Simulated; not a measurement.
# Cu2Si2Pr2, r2SCAN: a self-consistent calculation at fixed positions

Program: an electronic-structure code (development build), plane waves with its own PAW datasets. The cell is a known structure type with other elements put in, at an estimated volume. It was generated, and needn't be a real material.

## Input

Lengths are in Å, energies in eV and positions fractional. Keys for the starting density, mixing and convergence are left out.

```yaml
crystal:
  lattice:
    - [4.222314, 0.0, 0.0]
    - [-2.111157, 3.656634, 0.0]
    - [0.0, 0.0, 7.960294]
  atoms:
    - { symbol: Cu, position: [0.3333, 0.6667, 0.75] }
    - { symbol: Cu, position: [0.6666, 0.3333, 0.25] }
    - { symbol: Si, position: [0.3333, 0.6667, 0.25] }
    - { symbol: Si, position: [0.6666, 0.3333, 0.75] }
    - { symbol: Pr, position: [0.0, 0.0, 0.0] }
    - { symbol: Pr, position: [0.0, 0.0, 0.5] }
kpoints:
  mp_grid: { grid: [5, 5, 3], shift: [0.0, 0.0, 0.5] }
magnetization:
  spin_polarized: false
scf:
  occupations: { method: fermi_dirac }
  lower_state_search: standard
hamiltonian:
  pseudopotentials: { kind: paw }
  xc: r2scan
basis:
  ecutwfc: 500
```

## Result

- Free energy: -28439.1579 eV per cell, -4739.8596 eV per atom (its zero depends on the PAW datasets)
- Energy extrapolated to zero smearing: -28438.8176 eV per cell
- Valence electrons: 72
- k-points at the start of the run: 18
- Spin: not polarised

Electrons near each atom are the smooth valence density's integral over a sphere (radii in Å: Cu 1.40, Si 1.40, Pr 1.40). The spheres may overlap, only waves up to 11 Å⁻¹ are summed, and the values aren't ionic charges.

| Atom | Electrons |
|---|---|
| Cu 1 | 18.70 |
| Cu 2 | 18.70 |
| Si 3 | 3.46 |
| Si 4 | 3.46 |
| Pr 5 | 10.39 |
| Pr 6 | 10.39 |

Long-wave Fourier components of the smooth valence density, as its integral over the cell times exp(-iG·r), in electrons:

| h k l | d, Å | Re | Im |
|---|---|---|---|
| 0 0 2 | 3.980 | -21.0 | 0.00 |
| 0 1 0 | 3.657 | -3.41 | 0.00 |
| 1 0 0 | 3.657 | -3.42 | -0.01 |
| 1 -1 0 | 3.657 | -3.42 | -0.01 |
| 0 1 1 | 3.323 | -23.9 | 0.00 |
| 0 1 -1 | 3.323 | 23.9 | 0.00 |
| 1 0 1 | 3.323 | 23.8 | 0.01 |
| 1 0 -1 | 3.323 | -23.8 | -0.01 |
| 1 -1 1 | 3.323 | -23.8 | -0.01 |
| 1 -1 -1 | 3.323 | 23.8 | 0.01 |
| 0 1 2 | 2.693 | 23.9 | 0.00 |
| 0 1 -2 | 2.693 | 23.9 | 0.00 |
| 1 0 2 | 2.693 | 23.9 | 0.00 |
| 1 0 -2 | 2.693 | 23.9 | 0.00 |

This state isn't known to be the ground state.
